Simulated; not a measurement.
# F6CdPd, BLYP: a self-consistent calculation at fixed positions

Program: an electronic-structure code (development build), plane waves with its own PAW datasets. The cell is a known structure type with other elements put in, at an estimated volume. It was generated, and needn't be a real material.

## Input

Lengths are in Å, energies in eV and positions fractional. Keys for the starting density, mixing and convergence are left out.

```yaml
crystal:
  lattice:
    - [5.107535, 0.0, 0.0]
    - [-2.553768, 4.423257, 0.0]
    - [-2.553768, 1.474419, 4.864364]
  atoms:
    - { symbol: F, position: [0.248, 0.085, 0.787] }
    - { symbol: F, position: [0.915, 0.376, 0.787] }
    - { symbol: F, position: [0.624, 0.752, 0.787] }
    - { symbol: F, position: [0.752, 0.915, 0.213] }
    - { symbol: F, position: [0.085, 0.624, 0.213] }
    - { symbol: F, position: [0.376, 0.248, 0.213] }
    - { symbol: Cd, position: [0.5, 0.5, 0.5] }
    - { symbol: Pd, position: [0.0, 0.0, 0.0] }
kpoints:
  mp_grid: { grid: [4, 4, 4], shift: [0.0, 0.0, 0.5] }
magnetization:
  spin_polarized: false
scf:
  occupations: { method: fermi_dirac }
  lower_state_search: "off"
hamiltonian:
  pseudopotentials: { kind: paw }
  xc: blyp
basis:
  ecutwfc: 420
```

## Result

- Free energy: -20119.0193 eV per cell, -2514.8774 eV per atom (its zero depends on the PAW datasets)
- Energy extrapolated to zero smearing: -20119.0192 eV per cell
- Valence electrons: 80
- k-points at the start of the run: 12
- Spin: not polarised

Electrons near each atom are the smooth valence density's integral over a sphere (radii in Å: F 0.96, Cd 1.40, Pd 1.40). The spheres may overlap, only waves up to 11 Å⁻¹ are summed, and the values aren't ionic charges.

| Atom | Electrons |
|---|---|
| F 1 | 6.71 |
| F 2 | 6.71 |
| F 3 | 6.71 |
| F 4 | 6.71 |
| F 5 | 6.71 |
| F 6 | 6.71 |
| Cd 7 | 18.62 |
| Pd 8 | 18.20 |

Long-wave Fourier components of the smooth valence density, as its integral over the cell times exp(-iG·r), in electrons:

| h k l | d, Å | Re | Im |
|---|---|---|---|
| 0 0 1 | 4.864 | 6.85 | 0.00 |
| 1 -1 -1 | 4.233 | -0.09 | 0.00 |
| 1 0 0 | 4.233 | -0.09 | 0.00 |
| 0 1 0 | 4.233 | -0.09 | 0.00 |
| 0 1 1 | 3.783 | 31.1 | 0.00 |
| 1 0 -1 | 3.783 | 31.1 | 0.00 |
| 1 -1 0 | 3.783 | 31.1 | 0.00 |
| 1 0 1 | 2.814 | 21.8 | 0.00 |
| 1 -1 -2 | 2.814 | 21.8 | 0.00 |
| 0 1 -1 | 2.814 | 21.8 | 0.00 |
| 2 -1 -1 | 2.554 | 7.43 | 0.00 |
| 1 1 0 | 2.554 | 7.43 | 0.00 |
| 1 -2 -1 | 2.554 | 7.43 | 0.00 |
| 1 -1 1 | 2.436 | -2.64 | 0.00 |

This state isn't known to be the ground state.
